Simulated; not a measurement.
# TeIRb, a composed functional: a self-consistent calculation at fixed positions

Program: an electronic-structure code (development build), plane waves with its own PAW datasets. The cell is a known structure type with other elements put in, then strained and with its atoms displaced. It was generated, and needn't be a real material.

## Input

Lengths are in Å, energies in eV and positions fractional. Keys for the starting density, mixing and convergence are left out.

```yaml
crystal:
  lattice:
    - [4.471807, 0.01602, -0.114615]
    - [-2.22203, 3.895957, -0.04397]
    - [-0.180257, -0.183922, 6.900998]
  atoms:
    - { symbol: Te, position: [0.665329, 0.312421, 0.414829] }
    - { symbol: I, position: [0.342905, 0.670324, 0.714424] }
    - { symbol: Rb, position: [0.028951, 0.01905, 0.99624] }
kpoints:
  mp_grid: { grid: [5, 5, 3], shift: [0.0, 0.0, 0.0] }
magnetization:
  spin_polarized: false
scf:
  occupations: { method: fermi_dirac }
  lower_state_search: "off"
hamiltonian:
  pseudopotentials: { kind: paw }
  xc: { exchange: { b88: 0.51, pbe: 0.49 }, correlation: lda }
basis:
  ecutwfc: 420
```

## Result

- Free energy: -17951.3955 eV per cell, -5983.7985 eV per atom (its zero depends on the PAW datasets)
- Energy extrapolated to zero smearing: -17951.2762 eV per cell
- Valence electrons: 42
- k-points at the start of the run: 38
- Spin: not polarised

Electrons near each atom are the smooth valence density's integral over a sphere (radii in Å: Te 1.40, I 1.40, Rb 1.40). The spheres may overlap, only waves up to 11 Å⁻¹ are summed, and the values aren't ionic charges.

| Atom | Electrons |
|---|---|
| Te 1 | 13.97 |
| I 2 | 15.18 |
| Rb 3 | 7.52 |

Long-wave Fourier components of the smooth valence density, as its integral over the cell times exp(-iG·r), in electrons:

| h k l | d, Å | Re | Im |
|---|---|---|---|
| 0 0 1 | 6.887 | -8.19 | 7.73 |
| 0 1 0 | 3.900 | -4.77 | -0.39 |
| 1 0 0 | 3.885 | -7.14 | -1.42 |
| 1 -1 0 | 3.868 | -7.07 | 1.44 |
| 1 0 -1 | 3.491 | -3.15 | -3.35 |
| 0 1 -1 | 3.472 | 24.3 | 8.77 |
| 0 0 2 | 3.443 | -0.47 | 4.65 |
| 1 -1 -1 | 3.400 | 25.2 | 6.47 |
| 1 -1 1 | 3.346 | -2.57 | 2.81 |
| 0 1 1 | 3.320 | -5.07 | 2.36 |
| 1 0 1 | 3.286 | 23.8 | -9.56 |
| 1 0 -2 | 2.673 | 15.5 | 11.1 |
| 0 1 -2 | 2.651 | -4.22 | -10.5 |
| 1 -1 -2 | 2.596 | -4.22 | -8.01 |

This state isn't known to be the ground state.
